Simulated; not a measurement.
# BaRh2S2, PBEsol: a self-consistent calculation at fixed positions

Program: an electronic-structure code (development build), plane waves with its own PAW datasets. The cell is a known structure type with other elements put in, at an estimated volume. It was generated, and needn't be a real material.

## Input

Lengths are in Å, energies in eV and positions fractional. Keys for the starting density, mixing and convergence are left out.

```yaml
crystal:
  lattice:
    - [4.266377, 0.0, 0.0]
    - [-2.133188, 3.694793, 0.0]
    - [0.0, 0.0, 6.997792]
  atoms:
    - { symbol: Ba, position: [0.0, 0.0, 0.0] }
    - { symbol: Rh, position: [0.3333, 0.6667, 0.6225], spin: 1, spin_axis: [0.44173, -0.83793, 0.32055] }
    - { symbol: Rh, position: [0.6667, 0.3333, 0.3775], spin: 1, spin_axis: [0.61527, 0.10274, -0.7816] }
    - { symbol: S, position: [0.3333, 0.6667, 0.2529] }
    - { symbol: S, position: [0.6667, 0.3333, 0.7471] }
kpoints:
  mp_grid: { grid: [5, 5, 3], shift: [0.0, 0.0, 0.5] }
magnetization:
  noncollinear: true
  spin_orbit: false
scf:
  occupations: { method: fermi_dirac }
hamiltonian:
  pseudopotentials: { kind: paw }
  xc: pbesol
basis:
  ecutwfc: 420
```

## Result

- Free energy: -20312.5177 eV per cell, -4062.5035 eV per atom (its zero depends on the PAW datasets)
- Energy extrapolated to zero smearing: -20312.4309 eV per cell
- Valence electrons: 56
- k-points at the start of the run: 24
- Spin: spinor wavefunctions, with every site's spin moment under 0.01 μB

Electrons near each atom are the smooth valence density's integral over a sphere (radii in Å: Ba 1.40, Rh 1.40, S 1.32). The spheres may overlap, only waves up to 11 Å⁻¹ are summed, and the values aren't ionic charges.

| Atom | Electrons |
|---|---|
| Ba 1 | 7.46 |
| Rh 2 | 15.96 |
| Rh 3 | 15.96 |
| S 4 | 5.29 |
| S 5 | 5.29 |

Long-wave Fourier components of the smooth valence density, as its integral over the cell times exp(-iG·r), in electrons:

| h k l | d, Å | Re | Im |
|---|---|---|---|
| 0 0 1 | 6.998 | -14.5 | 0.00 |
| 0 1 0 | 3.695 | -11.0 | 0.00 |
| 1 0 0 | 3.695 | -11.0 | 0.00 |
| 1 -1 0 | 3.695 | -11.1 | 0.00 |
| 0 0 2 | 3.499 | -1.36 | 0.00 |
| 0 1 1 | 3.267 | 3.46 | 0.00 |
| 0 1 -1 | 3.267 | 20.8 | 0.00 |
| 1 0 1 | 3.267 | 20.8 | 0.00 |
| 1 0 -1 | 3.267 | 3.46 | 0.00 |
| 1 -1 1 | 3.267 | 3.48 | 0.00 |
| 1 -1 -1 | 3.267 | 20.8 | 0.00 |
| 0 1 2 | 2.541 | 19.7 | 0.00 |
| 0 1 -2 | 2.541 | -11.8 | 0.00 |
| 1 0 2 | 2.541 | -11.8 | 0.00 |

This state isn't known to be the ground state.
